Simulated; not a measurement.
# BaThO3, a composed functional: a self-consistent calculation at fixed positions

Program: an electronic-structure code (development build), plane waves with its own PAW datasets. The cell is strained, with displaced atoms. It was generated, and needn't be a real material.

## Input

Lengths are in Å, energies in eV and positions fractional. Keys for the starting density, mixing and convergence are left out.

```yaml
crystal:
  lattice:
    - [4.618504, -0.052316, -0.006778]
    - [-0.052316, 4.35716, 0.061226]
    - [-0.006778, 0.061226, 4.45563]
  atoms:
    - { symbol: Ba, position: [0.014495, 0.994674, 0.999221] }
    - { symbol: Th, position: [0.497959, 0.490904, 0.501223] }
    - { symbol: O, position: [0.502107, 0.51439, 0.984733] }
    - { symbol: O, position: [0.98694, 0.521908, 0.518181] }
    - { symbol: O, position: [0.494568, 0.999882, 0.497908] }
kpoints:
  mp_grid: { grid: [2, 3, 2], shift: [0, 0, 0] }
magnetization:
  spin_polarized: false
scf:
  occupations: { method: fermi_dirac }
hamiltonian:
  pseudopotentials: { kind: paw }
  xc:
    exchange: pbe
    correlation: pbe
    exx: [{ coeff: 0.309, omega: 0.56 }, { coeff: 0.129 }]
basis:
  ecutwfc: 420
```

## Result

The hybrid ran on the mesh above. Its free energy and density were then corrected to a 4×4×4 mesh, by adding the change that a PBE run showed between the two meshes.

- Free energy: -20899.5215 eV per cell, -4179.9043 eV per atom (its zero depends on the PAW datasets)
- Valence electrons: 40
- k-points at the start of the run: 8
- Spin: not polarised

Electrons near each atom are the smooth valence density's integral over a sphere (radii in Å: Ba 1.40, Th 1.40, O 0.95). The spheres may overlap, only waves up to 11 Å⁻¹ are summed, and the values aren't ionic charges.

| Atom | Electrons |
|---|---|
| Ba 1 | 7.28 |
| Th 2 | 8.96 |
| O 3 | 5.78 |
| O 4 | 5.72 |
| O 5 | 5.81 |

Long-wave Fourier components of the smooth valence density, as the integral over the cell of the density times exp(-iG·r), in electrons:

| h k l | d, Å | Re | Im |
|---|---|---|---|
| 1 0 0 | 4.617 | -6.77 | -0.30 |
| 0 0 1 | 4.454 | -6.64 | 1.17 |
| 0 1 0 | 4.355 | -6.51 | 1.07 |
| 1 0 -1 | 3.210 | 3.57 | -0.60 |
| 1 -1 0 | 3.206 | 3.53 | -1.53 |
| 1 0 1 | 3.202 | 3.44 | -0.31 |
| 0 1 1 | 3.158 | 3.14 | -0.92 |
| 1 1 0 | 3.132 | 3.18 | -0.29 |
| 0 1 -1 | 3.072 | 3.07 | 1.20 |
| 1 -1 -1 | 2.630 | 11.9 | 1.17 |
| 1 1 1 | 2.584 | 11.9 | -0.86 |
| 1 -1 1 | 2.575 | 11.9 | 1.19 |
| 1 1 -1 | 2.540 | 11.7 | -0.84 |
| 2 0 0 | 2.309 | 14.7 | 0.51 |

This state isn't known to be the ground state.
